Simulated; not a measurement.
# PdHgCl6Cs2, r2SCAN with spin-orbit coupling: a self-consistent calculation at fixed positions

Program: an electronic-structure code (development build), plane waves with its own PAW datasets. The cell matches entry 1534699 of the Crystallography Open Database, at 0.981 times its volume per atom.

## Input

Lengths are in Å, energies in eV and positions fractional. Keys for the starting density, mixing and convergence are left out.

```yaml
crystal:
  lattice:
    - [0.0, 7.385009, 0.0]
    - [7.385009, 0.0, 0.0]
    - [3.692504, 3.692504, -5.402623]
  atoms:
    - { symbol: Pd, position: [0.0, 0.0, 0.0] }
    - { symbol: Hg, position: [0.5, 0.5, 0.0] }
    - { symbol: Cl, position: [0.288, 0.288, 0.424] }
    - { symbol: Cl, position: [0.712, 0.712, 0.576] }
    - { symbol: Cs, position: [0.75, 0.25, 0.5] }
    - { symbol: Cs, position: [0.25, 0.75, 0.5] }
    - { symbol: Cl, position: [0.218, 0.218, 0.0] }
    - { symbol: Cl, position: [0.218, 0.782, 0.0] }
    - { symbol: Cl, position: [0.782, 0.782, 0.0] }
    - { symbol: Cl, position: [0.782, 0.218, 0.0] }
kpoints:
  mp_grid: { grid: [3, 3, 4], shift: [0.0, 0.0, 0.5] }
magnetization:
  noncollinear: true
  spin_orbit: true
scf:
  occupations: { method: fermi_dirac }
hamiltonian:
  pseudopotentials: { kind: paw_fr }
  xc: r2scan
basis:
  ecutwfc: 500
```

## Result

- Free energy: -38640.6726 eV per cell, -3864.0673 eV per atom (its zero depends on the PAW datasets)
- Energy extrapolated to zero smearing: -38640.6724 eV per cell
- Valence electrons: 98
- k-points at the start of the run: 12
- Spin: spinor wavefunctions, with every site's spin moment under 0.01 μB

Electrons near each atom are the smooth valence density's integral over a sphere (radii in Å: Pd 1.40, Hg 1.40, Cl 1.28, Cs 1.40). The spheres may overlap, only waves up to 11 Å⁻¹ are summed, and the values aren't ionic charges.

| Atom | Electrons |
|---|---|
| Pd 1 | 17.49 |
| Hg 2 | 18.64 |
| Cl 3 | 6.26 |
| Cl 4 | 6.26 |
| Cs 5 | 6.67 |
| Cs 6 | 6.67 |
| Cl 7 | 6.28 |
| Cl 8 | 6.28 |
| Cl 9 | 6.28 |
| Cl 10 | 6.28 |

Long-wave Fourier components of the smooth valence density, as its integral over the cell times exp(-iG·r), in electrons:

| h k l | d, Å | Re | Im |
|---|---|---|---|
| 0 1 1 | 6.097 | 0.45 | 0.00 |
| 1 0 1 | 6.097 | 0.45 | 0.00 |
| 0 1 0 | 6.097 | 0.45 | 0.00 |
| 1 0 0 | 6.097 | 0.45 | 0.00 |
| 0 0 1 | 5.403 | 32.9 | 0.00 |
| 1 1 1 | 5.222 | 32.1 | 0.00 |
| 1 -1 0 | 5.222 | 32.1 | 0.00 |
| 1 1 2 | 3.755 | 29.1 | 0.00 |
| 1 1 0 | 3.755 | 29.1 | 0.00 |
| 1 -1 1 | 3.755 | 29.1 | 0.00 |
| 1 -1 -1 | 3.755 | 29.1 | 0.00 |
| 0 2 1 | 3.692 | 28.4 | 0.00 |
| 2 0 1 | 3.692 | 28.4 | 0.00 |
| 0 1 2 | 3.237 | 7.25 | 0.00 |

This state isn't known to be the ground state.
